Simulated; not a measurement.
# Ag2K2F8, RPBE: a self-consistent calculation at fixed positions

Program: an electronic-structure code (development build), plane waves with its own PAW datasets. The cell matches entry 4027806 of the Crystallography Open Database, at 0.989 times its volume per atom.

## Input

Lengths are in Å, energies in eV and positions fractional. Keys for the starting density, mixing and convergence are left out.

```yaml
crystal:
  lattice:
    - [-2.91237998, 2.91237998, 5.75452813]
    - [2.91237998, -2.91237998, 5.75452813]
    - [2.91237998, 2.91237998, -5.75452813]
  atoms:
    - { symbol: Ag, position: [0.5, 0.0, 0.5] }
    - { symbol: Ag, position: [0.0, 0.5, 0.5] }
    - { symbol: K, position: [0.25, 0.25, 0.0] }
    - { symbol: K, position: [0.75, 0.75, 0.0] }
    - { symbol: F, position: [0.7768, 0.2768, 0.8252] }
    - { symbol: F, position: [0.2768, 0.4516, 0.5] }
    - { symbol: F, position: [0.4516, 0.9516, 0.1748] }
    - { symbol: F, position: [0.9516, 0.7768, 0.5] }
    - { symbol: F, position: [0.7232, 0.5484, 0.5] }
    - { symbol: F, position: [0.2232, 0.7232, 0.1748] }
    - { symbol: F, position: [0.0484, 0.2232, 0.5] }
    - { symbol: F, position: [0.5484, 0.0484, 0.8252] }
kpoints:
  mp_grid: { grid: [4, 4, 5], shift: [0.5, 0.5, 0.0] }
magnetization:
  spin_polarized: false
scf:
  occupations: { method: cold, width: 0.0367 }
  lower_state_search: "off"
hamiltonian:
  pseudopotentials: { kind: paw }
  xc: rpbe
basis:
  ecutwfc: 420
```

## Result

- Free energy: -24763.3201 eV per cell, -2063.6100 eV per atom (its zero depends on the PAW datasets)
- Energy extrapolated to zero smearing: -24763.3201 eV per cell
- Valence electrons: 112
- k-points at the start of the run: 26
- Spin: not polarised

Electrons near each atom are the smooth valence density's integral over a sphere (radii in Å: Ag 1.40, K 1.40, F 0.96). The spheres may overlap, only waves up to 11 Å⁻¹ are summed, and the values aren't ionic charges.

| Atom | Electrons |
|---|---|
| Ag 1 | 18.87 |
| Ag 2 | 18.87 |
| K 3 | 7.86 |
| K 4 | 7.86 |
| F 5 | 6.72 |
| F 6 | 6.72 |
| F 7 | 6.72 |
| F 8 | 6.72 |
| F 9 | 6.72 |
| F 10 | 6.72 |
| F 11 | 6.72 |
| F 12 | 6.72 |

Long-wave Fourier components of the smooth valence density, as its integral over the cell times exp(-iG·r), in electrons:

| h k l | d, Å | Re | Im |
|---|---|---|---|
| 1 1 -1 | 5.755 | 25.4 | 0.00 |
| 0 0 1 | 4.119 | -30.3 | 0.00 |
| 1 -1 0 | 4.119 | -30.3 | 0.00 |
| 0 2 -1 | 3.349 | -39.4 | 0.00 |
| 1 1 0 | 3.349 | -39.4 | 0.00 |
| 1 1 -2 | 3.349 | -39.4 | 0.00 |
| 2 0 -1 | 3.349 | -39.4 | 0.00 |
| 1 -1 1 | 2.912 | 14.6 | 0.00 |
| 1 -1 -1 | 2.912 | 14.6 | 0.00 |
| 2 2 -2 | 2.877 | -7.41 | 0.00 |
| 0 2 0 | 2.599 | 10.8 | 0.00 |
| 0 2 -2 | 2.599 | 10.8 | 0.00 |
| 2 0 0 | 2.599 | 10.8 | 0.00 |
| 2 0 -2 | 2.599 | 10.8 | 0.00 |

This state isn't known to be the ground state.
